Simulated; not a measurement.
# Au2CeGa3, PBE: a self-consistent calculation at fixed positions

Program: an electronic-structure code (development build), plane waves with its own PAW datasets. The cell is a known structure type with other elements put in, then strained and with its atoms displaced. It was generated, and needn't be a real material.

## Input

Lengths are in Å, energies in eV and positions fractional. Keys for the starting density, mixing and convergence are left out.

```yaml
crystal:
  lattice:
    - [5.657645, 0.089564, 0.115896]
    - [-2.751258, 4.760184, 0.095574]
    - [0.091355, 0.139735, 4.416581]
  atoms:
    - { symbol: Au, position: [0.353431, 0.623207, 0.003319] }
    - { symbol: Au, position: [0.656191, 0.35162, 0.025152] }
    - { symbol: Ce, position: [0.003506, 0.043414, 0.954147] }
    - { symbol: Ga, position: [0.511717, 0.046201, 0.463512] }
    - { symbol: Ga, position: [0.510258, 0.504139, 0.461633] }
    - { symbol: Ga, position: [0.027177, 0.530103, 0.484211] }
kpoints:
  mp_grid: { grid: [4, 4, 4], shift: [0.5, 0.5, 0.5] }
magnetization:
  spin_polarized: false
scf:
  occupations: { method: fermi_dirac }
  lower_state_search: "off"
hamiltonian:
  pseudopotentials: { kind: paw }
  xc: pbe
basis:
  ecutwfc: 420
```

## Result

- Free energy: -44224.8296 eV per cell, -7370.8049 eV per atom (its zero depends on the PAW datasets)
- Energy extrapolated to zero smearing: -44224.6931 eV per cell
- Valence electrons: 89
- k-points at the start of the run: 32
- Spin: not polarised

Electrons near each atom are the smooth valence density's integral over a sphere (radii in Å: Au 1.40, Ce 1.40, Ga 1.40). The spheres may overlap, only waves up to 11 Å⁻¹ are summed, and the values aren't ionic charges.

| Atom | Electrons |
|---|---|
| Au 1 | 18.04 |
| Au 2 | 18.06 |
| Ce 3 | 9.29 |
| Ga 4 | 12.15 |
| Ga 5 | 12.32 |
| Ga 6 | 11.98 |

Long-wave Fourier components of the smooth valence density, as its integral over the cell times exp(-iG·r), in electrons:

| h k l | d, Å | Re | Im |
|---|---|---|---|
| 1 0 0 | 4.935 | -21.4 | 0.01 |
| 1 -1 0 | 4.807 | -10.3 | -0.22 |
| 0 1 0 | 4.796 | -24.0 | -4.58 |
| 0 0 1 | 4.407 | 5.28 | -6.63 |
| 1 0 1 | 3.402 | 1.32 | 6.99 |
| 0 1 1 | 3.351 | -3.36 | 2.03 |
| 1 -1 1 | 3.252 | 5.76 | 7.45 |
| 1 -1 -1 | 3.245 | 10.8 | 1.64 |
| 1 0 -1 | 3.183 | -2.06 | -5.60 |
| 0 1 -1 | 3.148 | -0.61 | -5.63 |
| 2 -1 0 | 2.826 | 15.5 | 1.57 |
| 1 1 0 | 2.820 | 18.1 | 5.37 |
| 1 -2 0 | 2.748 | 14.2 | -3.99 |
| 2 0 0 | 2.467 | 20.4 | -4.68 |

This state isn't known to be the ground state.
